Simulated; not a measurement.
# PdNa2Cl6, a composed functional: a self-consistent calculation at fixed positions

Program: an electronic-structure code (development build), plane waves with its own PAW datasets. The cell is a known structure type with other elements put in, at an estimated volume. It was generated, and needn't be a real material.

## Input

Lengths are in Å, energies in eV and positions fractional. Keys for the starting density, mixing and convergence are left out.

```yaml
crystal:
  lattice:
    - [0.0, 4.684814, 4.684814]
    - [4.684814, 0.0, 4.684814]
    - [4.684814, 4.684814, 0.0]
  atoms:
    - { symbol: Pd, position: [0.0, 0.0, 0.0] }
    - { symbol: Na, position: [0.25, 0.25, 0.25] }
    - { symbol: Na, position: [0.75, 0.75, 0.75] }
    - { symbol: Cl, position: [0.76, 0.24, 0.24] }
    - { symbol: Cl, position: [0.24, 0.76, 0.24] }
    - { symbol: Cl, position: [0.24, 0.76, 0.76] }
    - { symbol: Cl, position: [0.76, 0.24, 0.76] }
    - { symbol: Cl, position: [0.24, 0.24, 0.76] }
    - { symbol: Cl, position: [0.76, 0.76, 0.24] }
kpoints:
  mp_grid: { grid: [4, 4, 4], shift: [0.0, 0.0, 0.0] }
magnetization:
  spin_polarized: false
scf:
  occupations: { method: cold, width: 0.0162 }
  lower_state_search: "off"
hamiltonian:
  pseudopotentials: { kind: paw }
  xc:
    exchange: { pbe: { weight: 1.0, kappa: 0.619, mu: 0.1865 } }
    correlation: pbesol
basis:
  ecutwfc: 420
```

## Result

- Free energy: -16370.3693 eV per cell, -1818.9299 eV per atom (its zero depends on the PAW datasets)
- Energy extrapolated to zero smearing: -16370.3693 eV per cell
- Valence electrons: 78
- k-points at the start of the run: 8
- Spin: not polarised

Electrons near each atom are the smooth valence density's integral over a sphere (radii in Å: Pd 1.40, Na 1.40, Cl 1.28). The spheres may overlap, only waves up to 11 Å⁻¹ are summed, and the values aren't ionic charges.

| Atom | Electrons |
|---|---|
| Pd 1 | 17.88 |
| Na 2 | 8.08 |
| Na 3 | 8.08 |
| Cl 4 | 6.24 |
| Cl 5 | 6.24 |
| Cl 6 | 6.24 |
| Cl 7 | 6.24 |
| Cl 8 | 6.24 |
| Cl 9 | 6.24 |

Long-wave Fourier components of the smooth valence density, as the integral over the cell of the density times exp(-iG·r), in electrons:

| h k l | d, Å | Re | Im |
|---|---|---|---|
| 1 1 1 | 5.410 | 17.5 | 0.00 |
| 0 0 1 | 5.410 | 17.5 | 0.00 |
| 0 1 0 | 5.410 | 17.5 | 0.00 |
| 1 0 0 | 5.410 | 17.5 | 0.00 |
| 0 1 1 | 4.685 | 10.0 | 0.00 |
| 1 0 1 | 4.685 | 10.0 | 0.00 |
| 1 1 0 | 4.685 | 10.0 | 0.00 |
| 1 1 2 | 3.313 | 18.0 | 0.00 |
| 1 2 1 | 3.313 | 18.0 | 0.00 |
| 1 -1 0 | 3.313 | 18.0 | 0.00 |
| 2 1 1 | 3.313 | 18.0 | 0.00 |
| 0 1 -1 | 3.313 | 18.0 | 0.00 |
| 1 0 -1 | 3.313 | 18.0 | 0.00 |
| 2 2 1 | 2.825 | 10.5 | 0.00 |

This state isn't known to be the ground state.
